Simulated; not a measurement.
# W2, r2SCAN: a self-consistent calculation at fixed positions

Program: an electronic-structure code (development build), plane waves with its own PAW datasets. The cell matches entry 9006514 of the Crystallography Open Database, at 1.047 times its volume per atom.

## Input

Lengths are in Å, energies in eV and positions fractional. Keys for the starting density, mixing and convergence are left out.

```yaml
crystal:
  lattice:
    - [0.0, 0.0, 3.26618516]
    - [3.26618516, 0.0, 0.0]
    - [0.0, 3.26618516, 0.0]
  atoms:
    - { symbol: W, position: [0.0, 0.0, 0.0] }
    - { symbol: W, position: [0.5, 0.5, 0.5] }
kpoints:
  mp_grid: { grid: [6, 6, 6], shift: [0.0, 0.0, 0.0] }
magnetization:
  spin_polarized: false
scf:
  occupations: { method: fermi_dirac }
hamiltonian:
  pseudopotentials: { kind: paw }
  xc: r2scan
basis:
  ecutwfc: 500
```

## Result

- Free energy: -20794.3825 eV per cell, -10397.1912 eV per atom (its zero depends on the PAW datasets)
- Energy extrapolated to zero smearing: -20794.3705 eV per cell
- Valence electrons: 28
- k-points at the start of the run: 20
- Spin: not polarised

Electrons near each atom are the smooth valence density's integral over a sphere (radii in Å: W 1.40). The spheres may overlap, only waves up to 11 Å⁻¹ are summed, and the values aren't ionic charges.

| Atom | Electrons |
|---|---|
| W 1 | 12.41 |
| W 2 | 12.41 |

Long-wave Fourier components of the smooth valence density, as its integral over the cell times exp(-iG·r), in electrons:

| h k l | d, Å | Re | Im |
|---|---|---|---|
| 0 1 1 | 2.309 | 10.1 | 0.00 |
| 0 1 -1 | 2.309 | 10.1 | 0.00 |
| 1 0 1 | 2.309 | 10.1 | 0.00 |
| 1 0 -1 | 2.309 | 10.1 | 0.00 |
| 1 1 0 | 2.309 | 10.1 | 0.00 |
| 1 -1 0 | 2.309 | 10.1 | 0.00 |
| 0 0 2 | 1.633 | 4.69 | 0.00 |
| 0 2 0 | 1.633 | 4.69 | 0.00 |
| 2 0 0 | 1.633 | 4.69 | 0.00 |
| 1 1 2 | 1.333 | 2.38 | 0.00 |
| 1 1 -2 | 1.333 | 2.38 | 0.00 |
| 1 2 1 | 1.333 | 2.38 | 0.00 |
| 1 2 -1 | 1.333 | 2.38 | 0.00 |
| 1 -2 1 | 1.333 | 2.38 | 0.00 |

This state isn't known to be the ground state.
